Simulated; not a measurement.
# SmS2Rb, PBE: a self-consistent calculation at fixed positions

Program: an electronic-structure code (development build), plane waves with its own PAW datasets. The cell matches entry 4030794 of the Crystallography Open Database, at 0.978 times its volume per atom.

## Input

Lengths are in Å, energies in eV and positions fractional. Keys for the starting density, mixing and convergence are left out.

```yaml
crystal:
  lattice:
    - [2.056415, 3.561812, 0.0]
    - [-2.056415, 3.561812, 0.0]
    - [0.0, -2.374542, 7.571132]
  atoms:
    - { symbol: Sm, position: [0.5, 0.5, 0.5] }
    - { symbol: S, position: [0.2321, 0.2321, 0.6963] }
    - { symbol: S, position: [0.7679, 0.7679, 0.3037] }
    - { symbol: Rb, position: [0.0, 0.0, 0.0] }
kpoints:
  mp_grid: { grid: [5, 5, 3], shift: [0.0, 0.0, 0.5] }
magnetization:
  spin_polarized: false
scf:
  occupations: { method: fermi_dirac, width: 0.0492 }
  lower_state_search: "off"
hamiltonian:
  pseudopotentials: { kind: paw }
  xc: pbe
basis:
  ecutwfc: 420
```

## Result

- Free energy: -13318.2794 eV per cell, -3329.5699 eV per atom (its zero depends on the PAW datasets)
- Energy extrapolated to zero smearing: -13318.1499 eV per cell
- Valence electrons: 37
- k-points at the start of the run: 24
- Spin: not polarised

Electrons near each atom are the smooth valence density's integral over a sphere (radii in Å: Sm 1.40, S 1.32, Rb 1.40). The spheres may overlap, only waves up to 11 Å⁻¹ are summed, and the values aren't ionic charges.

| Atom | Electrons |
|---|---|
| Sm 1 | 13.67 |
| S 2 | 5.36 |
| S 3 | 5.36 |
| Rb 4 | 7.49 |

Long-wave Fourier components of the smooth valence density, as its integral over the cell times exp(-iG·r), in electrons:

| h k l | d, Å | Re | Im |
|---|---|---|---|
| 0 0 1 | 7.571 | -10.0 | 0.00 |
| 0 0 2 | 3.786 | 9.96 | 0.00 |
| 1 0 0 | 3.519 | -4.09 | 0.00 |
| 0 1 0 | 3.519 | -4.09 | 0.00 |
| 1 1 -1 | 3.519 | -4.09 | 0.00 |
| 1 0 -1 | 3.399 | 8.11 | 0.00 |
| 0 1 -1 | 3.399 | 8.11 | 0.00 |
| 1 1 0 | 3.399 | 8.11 | 0.00 |
| 1 0 1 | 3.017 | 17.8 | 0.00 |
| 0 1 1 | 3.017 | 17.8 | 0.00 |
| 1 1 -2 | 3.017 | 17.8 | 0.00 |
| 0 1 -2 | 2.803 | -1.77 | 0.00 |
| 1 0 -2 | 2.803 | -1.77 | 0.00 |
| 1 1 1 | 2.803 | -1.77 | 0.00 |

A later search on this cell and these settings reached a state 6.1 meV per atom lower, so the state above isn't the ground state.
